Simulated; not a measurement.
# Ir10Ce2, PBE: a self-consistent calculation at fixed positions

Program: an electronic-structure code (development build), plane waves with its own PAW datasets. The cell is strained, with displaced atoms. It was generated, and needn't be a real material.

## Input

Lengths are in Å, energies in eV and positions fractional. Keys for the starting density, mixing and convergence are left out.

```yaml
crystal:
  lattice:
    - [5.34246, 0.028637, 0.053782]
    - [-2.64643, 4.670467, 0.00422]
    - [0.088136, 0.058871, 8.826102]
  atoms:
    - { symbol: Ir, position: [0.305486, 0.641888, 0.00066] }
    - { symbol: Ir, position: [0.363236, 0.672946, 0.519077] }
    - { symbol: Ir, position: [0.658961, 0.36245, 0.989324] }
    - { symbol: Ir, position: [0.610286, 0.298465, 0.522332] }
    - { symbol: Ce, position: [0.964998, 0.984518, 0.017037] }
    - { symbol: Ce, position: [0.982228, 0.948204, 0.517012] }
    - { symbol: Ir, position: [0.499901, 0.982205, 0.25061] }
    - { symbol: Ir, position: [0.533235, 0.022076, 0.738868] }
    - { symbol: Ir, position: [0.528603, 0.531577, 0.267777] }
    - { symbol: Ir, position: [0.490468, 0.492101, 0.747739] }
    - { symbol: Ir, position: [0.051674, 0.530555, 0.236622] }
    - { symbol: Ir, position: [0.016093, 0.480027, 0.747795] }
kpoints:
  mp_grid: { grid: [4, 4, 2], shift: [0.5, 0.0, 0.0] }
magnetization:
  spin_polarized: false
scf:
  occupations: { method: fermi_dirac }
  lower_state_search: "off"
hamiltonian:
  pseudopotentials: { kind: paw }
  xc: pbe
basis:
  ecutwfc: 420
```

## Result

- Free energy: -132505.6551 eV per cell, -11042.1379 eV per atom (its zero depends on the PAW datasets)
- Energy extrapolated to zero smearing: -132505.3908 eV per cell
- Valence electrons: 194
- k-points at the start of the run: 16
- Spin: not polarised

Electrons near each atom are the smooth valence density's integral over a sphere (radii in Å: Ir 1.40, Ce 1.40). The spheres may overlap, only waves up to 11 Å⁻¹ are summed, and the values aren't ionic charges.

| Atom | Electrons |
|---|---|
| Ir 1 | 16.12 |
| Ir 2 | 16.23 |
| Ir 3 | 15.97 |
| Ir 4 | 16.26 |
| Ce 5 | 9.29 |
| Ce 6 | 9.33 |
| Ir 7 | 16.05 |
| Ir 8 | 16.29 |
| Ir 9 | 16.08 |
| Ir 10 | 16.35 |
| Ir 11 | 16.14 |
| Ir 12 | 16.16 |

Long-wave Fourier components of the smooth valence density, as its integral over the cell times exp(-iG·r), in electrons:

| h k l | d, Å | Re | Im |
|---|---|---|---|
| 0 0 1 | 8.824 | -1.80 | 5.21 |
| 0 1 0 | 4.684 | -38.8 | 5.12 |
| 1 0 0 | 4.661 | -42.8 | -1.56 |
| 1 -1 0 | 4.620 | -31.7 | 5.59 |
| 0 0 2 | 4.412 | -11.9 | -10.0 |
| 1 0 1 | 4.163 | 6.85 | -1.83 |
| 0 1 1 | 4.160 | 4.70 | -2.81 |
| 0 1 -1 | 4.115 | -17.5 | 1.93 |
| 1 -1 1 | 4.111 | -1.46 | -0.26 |
| 1 0 -1 | 4.081 | 12.8 | 2.30 |
| 1 -1 -1 | 4.075 | -3.06 | 2.20 |
| 1 0 2 | 3.243 | 5.40 | -1.29 |
| 0 1 2 | 3.233 | 9.53 | -2.45 |
| 1 -1 2 | 3.208 | 15.6 | -2.25 |

This state isn't known to be the ground state.
